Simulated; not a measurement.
# NO2NaHg, HSE06 with spin-orbit coupling: a self-consistent calculation at fixed positions

Program: an electronic-structure code (development build), plane waves with its own PAW datasets. The cell is a crystal's, with a point defect. It was generated, and needn't be a real material.

## Input

Lengths are in Å, energies in eV and positions fractional. Keys for the starting density, mixing and convergence are left out.

```yaml
crystal:
  lattice:
    - [-2.185704, 3.348519, 3.30983]
    - [4.271649, 0.029143, -0.098245]
    - [2.230939, 3.28236, -3.209599]
  atoms:
    - { symbol: "N", position: [0.082065, 0.016003, 0.078005] }
    - { symbol: O, position: [0.141642, 0.211547, 0.748973] }
    - { symbol: O, position: [0.751338, 0.809992, 0.134937] }
    - { symbol: Na, position: [0.550503, 0.003328, 0.535005] }
    - { symbol: Hg, position: [0.93676, 0.585244, 0.90726] }
kpoints:
  mp_grid: { grid: [2, 3, 2], shift: [0, 0, 0] }
magnetization:
  noncollinear: true
  spin_orbit: true
scf:
  occupations: { method: fermi_dirac }
hamiltonian:
  pseudopotentials: { kind: paw_fr }
  xc: hse06
basis:
  ecutwfc: 420
```

## Result

The hybrid ran on the mesh above. Its free energy and density were then corrected to a 4×5×4 mesh, by adding the change that a PBE run showed between the two meshes.

- Free energy: -16829.2189 eV per cell, -3365.8438 eV per atom (its zero depends on the PAW datasets)
- Valence electrons: 46
- k-points at the start of the run: 8
- Spin: spinor wavefunctions, with every site's spin moment under 0.01 μB

Electrons near each atom are the smooth valence density's integral over a sphere (radii in Å: N 1.02, O 0.95, Na 1.40, Hg 1.40). The spheres may overlap, only waves up to 11 Å⁻¹ are summed, and the values aren't ionic charges.

| Atom | Electrons |
|---|---|
| N 1 | 4.83 |
| O 2 | 5.61 |
| O 3 | 5.56 |
| Na 4 | 8.11 |
| Hg 5 | 18.59 |

Long-wave Fourier components of the smooth valence density, as its integral over the cell times exp(-iG·r), in electrons:

| h k l | d, Å | Re | Im |
|---|---|---|---|
| 1 0 0 | 4.681 | 14.6 | 7.77 |
| 0 0 1 | 4.541 | 13.0 | 9.76 |
| 1 -1 -1 | 3.631 | 1.02 | -4.95 |
| 0 1 1 | 3.613 | -8.74 | 1.76 |
| 1 -1 0 | 3.565 | -2.97 | -6.95 |
| 0 1 0 | 3.480 | 1.41 | 6.39 |
| 1 0 1 | 3.314 | 22.1 | 10.8 |
| 1 0 -1 | 3.207 | 16.0 | -2.95 |
| 2 -1 0 | 2.454 | 5.85 | -13.7 |
| 2 -1 -1 | 2.452 | -16.1 | -7.86 |
| 0 1 2 | 2.442 | 0.43 | -9.20 |
| 1 1 1 | 2.435 | -1.45 | -8.63 |
| 1 -1 -2 | 2.425 | -19.0 | 4.69 |
| 1 1 0 | 2.372 | -19.1 | 0.30 |

A later search on this cell and these settings reached a state 67 meV per atom lower, so the state above isn't the ground state.
